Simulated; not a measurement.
# CuSr7O8, r2SCAN +U: a self-consistent calculation at fixed positions

Program: an electronic-structure code (development build), plane waves with its own PAW datasets. The cell is a crystal's, with a point defect. It was generated, and needn't be a real material.

## Input

Lengths are in Å, energies in eV and positions fractional. Keys for the starting density, mixing and convergence are left out.

```yaml
crystal:
  lattice:
    - [0.0, 5.19376877, 5.19376877]
    - [5.19376877, 0.0, 5.19376877]
    - [5.19376877, 5.19376877, 0.0]
  atoms:
    - { symbol: Cu, position: [0.0, 0.0, 0.0], spin: 2.0 }
    - { symbol: Sr, position: [0.0, 0.0, 0.5] }
    - { symbol: Sr, position: [0.0, 0.5, 0.0] }
    - { symbol: Sr, position: [0.0, 0.5, 0.5] }
    - { symbol: Sr, position: [0.5, 0.0, 0.0] }
    - { symbol: Sr, position: [0.5, 0.0, 0.5] }
    - { symbol: Sr, position: [0.5, 0.5, 0.0] }
    - { symbol: Sr, position: [0.5, 0.5, 0.5] }
    - { symbol: O, position: [0.25, 0.25, 0.25] }
    - { symbol: O, position: [0.25, 0.25, 0.75] }
    - { symbol: O, position: [0.25, 0.75, 0.25] }
    - { symbol: O, position: [0.25, 0.75, 0.75] }
    - { symbol: O, position: [0.75, 0.25, 0.25] }
    - { symbol: O, position: [0.75, 0.25, 0.75] }
    - { symbol: O, position: [0.75, 0.75, 0.25] }
    - { symbol: O, position: [0.75, 0.75, 0.75] }
kpoints:
  mp_grid: { grid: [3, 3, 3], shift: [0.0, 0.0, 0.0] }
magnetization:
  spin_polarized: true
scf:
  occupations: { method: fermi_dirac, width: 0.0194 }
hamiltonian:
  pseudopotentials: { kind: paw }
  xc: r2scan
  hubbard:
    projectors: all-electron-ortho-atomic
    sites: [{ species: Cu, l: d, u_eff: 5.52 }]
basis:
  ecutwfc: 500
total_charge: 1
```

## Result

- Free energy: -36091.6926 eV per cell, -2255.7308 eV per atom (its zero depends on the PAW datasets)
- Energy extrapolated to zero smearing: -36091.6864 eV per cell
- Valence electrons: 136
- k-points at the start of the run: 14 (the crystal's symmetry wasn't imposed)
- Spin: collinear
- Total spin moment of the cell: about 2.0 μB

Electrons near each atom are the smooth valence density's integral over a sphere (radii in Å: Cu 1.40, Sr 1.40, O 0.95). The spheres may overlap, only waves up to 11 Å⁻¹ are summed, and the values aren't ionic charges. The spin moments are the program's own, from other spheres that don't overlap.

| Atom | Electrons | Spin moment, μB |
|---|---|---|
| Cu 1 | 17.77 | 0.29 |
| Sr 2 | 8.06 | -0.01 |
| Sr 3 | 8.06 | -0.01 |
| Sr 4 | 8.06 | -0.01 |
| Sr 5 | 8.06 | -0.01 |
| Sr 6 | 8.06 | -0.01 |
| Sr 7 | 8.06 | -0.01 |
| Sr 8 | 8.07 | 0.02 |
| O 9 | 5.62 | 0.10 |
| O 10 | 5.56 | 0.27 |
| O 11 | 5.56 | 0.27 |
| O 12 | 5.56 | 0.27 |
| O 13 | 5.56 | 0.27 |
| O 14 | 5.56 | 0.27 |
| O 15 | 5.56 | 0.27 |
| O 16 | 5.62 | 0.10 |

Eigenvalues of the Hubbard occupation matrices (spin up; spin down):

- Cu 1 3d: 1.00 1.00 1.00 1.00 1.00; 0.86 0.86 1.00 1.00 1.00

Long-wave Fourier components of the smooth valence density, as its integral over the cell times exp(-iG·r), in electrons:

| h k l | d, Å | Re | Im |
|---|---|---|---|
| 0 1 0 | 5.997 | 9.74 | 0.00 |
| 1 0 0 | 5.997 | 9.74 | 0.00 |
| 1 1 1 | 5.997 | 9.74 | 0.00 |
| 0 0 1 | 5.997 | 9.74 | 0.00 |
| 0 1 1 | 5.194 | 9.57 | 0.00 |
| 1 0 1 | 5.194 | 9.57 | 0.00 |
| 1 1 0 | 5.194 | 9.57 | 0.00 |
| 0 1 -1 | 3.672 | 9.94 | 0.00 |
| 1 0 -1 | 3.672 | 9.94 | 0.00 |
| 1 1 2 | 3.672 | 9.94 | 0.00 |
| 1 2 1 | 3.672 | 9.94 | 0.00 |
| 1 -1 0 | 3.672 | 9.94 | 0.00 |
| 2 1 1 | 3.672 | 9.94 | 0.00 |
| 0 2 1 | 3.132 | 9.89 | 0.00 |

This state isn't known to be the ground state.
